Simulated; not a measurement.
# Ba2YO5Re, PBE: a self-consistent calculation at fixed positions

Program: an electronic-structure code (development build), plane waves with its own PAW datasets. The cell is a crystal's, with a point defect. It was generated, and needn't be a real material.

## Input

Lengths are in Å, energies in eV and positions fractional. Keys for the starting density, mixing and convergence are left out.

```yaml
crystal:
  lattice:
    - [-0.042629, 4.15312, 4.165504]
    - [4.186832, 0.0339, 4.088974]
    - [4.273397, 4.163155, -0.052665]
  atoms:
    - { symbol: Ba, position: [0.251226, 0.253083, 0.245656] }
    - { symbol: Ba, position: [0.751106, 0.747055, 0.750584] }
    - { symbol: "Y", position: [0.500185, 0.505625, 0.493413] }
    - { symbol: O, position: [0.744186, 0.253129, 0.251639] }
    - { symbol: O, position: [0.243513, 0.75611, 0.248013] }
    - { symbol: O, position: [0.253483, 0.743107, 0.752942] }
    - { symbol: O, position: [0.252239, 0.25402, 0.750225] }
    - { symbol: O, position: [0.753663, 0.74915, 0.254716] }
    - { symbol: Re, position: [0.006645, 0.995411, 0.998596] }
kpoints:
  mp_grid: { grid: [4, 4, 4], shift: [0.0, 0.5, 0.0] }
magnetization:
  spin_polarized: false
scf:
  occupations: { method: fermi_dirac }
  lower_state_search: "off"
hamiltonian:
  pseudopotentials: { kind: paw }
  xc: pbe
basis:
  ecutwfc: 420
```

## Result

- Free energy: -29460.3950 eV per cell, -3273.3772 eV per atom (its zero depends on the PAW datasets)
- Energy extrapolated to zero smearing: -29460.2461 eV per cell
- Valence electrons: 76
- k-points at the start of the run: 32
- Spin: not polarised

Electrons near each atom are the smooth valence density's integral over a sphere (radii in Å: Ba 1.40, Y 1.40, O 0.95, Re 1.40). The spheres may overlap, only waves up to 11 Å⁻¹ are summed, and the values aren't ionic charges.

| Atom | Electrons |
|---|---|
| Ba 1 | 7.38 |
| Ba 2 | 7.38 |
| Y 3 | 9.61 |
| O 4 | 5.66 |
| O 5 | 5.70 |
| O 6 | 5.67 |
| O 7 | 5.68 |
| O 8 | 5.69 |
| Re 9 | 13.58 |

Long-wave Fourier components of the smooth valence density, as its integral over the cell times exp(-iG·r), in electrons:

| h k l | d, Å | Re | Im |
|---|---|---|---|
| 0 0 1 | 4.884 | 3.75 | -5.66 |
| 1 0 0 | 4.869 | 3.52 | -5.88 |
| 1 1 1 | 4.805 | 3.75 | -5.51 |
| 0 1 0 | 4.753 | 3.00 | 5.97 |
| 0 1 1 | 4.250 | 12.1 | -0.07 |
| 1 1 0 | 4.152 | 12.1 | 0.20 |
| 1 0 1 | 4.141 | 22.5 | -0.70 |
| 1 0 -1 | 3.017 | 6.85 | -0.81 |
| 1 1 2 | 2.982 | 15.5 | -0.09 |
| 1 -1 0 | 2.950 | 15.3 | -0.75 |
| 2 1 1 | 2.941 | 15.2 | 0.14 |
| 1 2 1 | 2.925 | 6.28 | 0.28 |
| 0 1 -1 | 2.923 | 15.1 | 0.01 |
| 0 1 2 | 2.579 | 2.42 | -3.88 |

This state isn't known to be the ground state.
